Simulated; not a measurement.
# Ir2LiO5Ag3, r2SCAN: a self-consistent calculation at fixed positions

Program: an electronic-structure code (development build), plane waves with its own PAW datasets. The cell is a crystal's, with a point defect. It was generated, and needn't be a real material.

## Input

Lengths are in Å, energies in eV and positions fractional. Keys for the starting density, mixing and convergence are left out.

```yaml
crystal:
  lattice:
    - [2.630962, 4.622177, -0.029218]
    - [2.595482, -4.601677, 0.138817]
    - [1.649499, 0.121737, -5.929258]
  atoms:
    - { symbol: Ir, position: [0.366138, 0.678175, 0.992725] }
    - { symbol: Ir, position: [0.58951, 0.282403, 0.01085] }
    - { symbol: Li, position: [0.047768, 0.033174, 0.008332] }
    - { symbol: O, position: [0.43571, 0.414509, 0.784687] }
    - { symbol: O, position: [0.630494, 0.624476, 0.165349] }
    - { symbol: O, position: [0.739747, 0.073807, 0.85467] }
    - { symbol: O, position: [0.915601, 0.256187, 0.192215] }
    - { symbol: O, position: [0.117143, 0.744606, 0.807159] }
    - { symbol: Ag, position: [0.867513, 0.15096, 0.4731] }
    - { symbol: Ag, position: [0.169746, 0.823001, 0.495854] }
    - { symbol: Ag, position: [0.52063, 0.510213, 0.501461] }
kpoints:
  mp_grid: { grid: [4, 4, 3], shift: [0.0, 0.0, 0.5] }
magnetization:
  spin_polarized: false
scf:
  occupations: { method: fermi_dirac, width: 0.0152 }
  lower_state_search: "off"
hamiltonian:
  pseudopotentials: { kind: paw }
  xc: r2scan
basis:
  ecutwfc: 500
```

## Result

- Free energy: -49745.6962 eV per cell, -4522.3360 eV per atom (its zero depends on the PAW datasets)
- Energy extrapolated to zero smearing: -49745.6952 eV per cell
- Valence electrons: 124
- k-points at the start of the run: 26
- Spin: not polarised

Electrons near each atom are the smooth valence density's integral over a sphere (radii in Å: Ir 1.40, Li 1.40, O 0.95, Ag 1.40). The spheres may overlap, only waves up to 11 Å⁻¹ are summed, and the values aren't ionic charges.

| Atom | Electrons |
|---|---|
| Ir 1 | 16.11 |
| Ir 2 | 16.16 |
| Li 3 | 3.38 |
| O 4 | 5.94 |
| O 5 | 5.74 |
| O 6 | 5.74 |
| O 7 | 5.82 |
| O 8 | 5.70 |
| Ag 9 | 18.72 |
| Ag 10 | 18.26 |
| Ag 11 | 18.92 |

Long-wave Fourier components of the smooth valence density, as its integral over the cell times exp(-iG·r), in electrons:

| h k l | d, Å | Re | Im |
|---|---|---|---|
| 0 0 1 | 5.959 | -7.43 | 1.42 |
| 1 -1 0 | 4.609 | -2.68 | 5.30 |
| 0 1 0 | 4.443 | -9.36 | -0.48 |
| 1 0 0 | 4.435 | -15.0 | 2.49 |
| 1 0 1 | 4.042 | -9.78 | -2.90 |
| 0 1 1 | 3.960 | -11.1 | -3.45 |
| 1 -1 1 | 3.714 | -4.58 | -0.21 |
| 1 -1 -1 | 3.581 | -14.5 | 2.42 |
| 0 1 -1 | 3.264 | -0.45 | -3.92 |
| 1 0 -1 | 3.214 | -24.1 | 4.94 |
| 0 0 2 | 2.980 | 44.3 | 6.15 |
| 1 0 2 | 2.796 | -9.14 | 0.24 |
| 0 1 2 | 2.740 | 0.46 | 9.29 |
| 1 -2 0 | 2.630 | -29.6 | 7.12 |

This state isn't known to be the ground state.
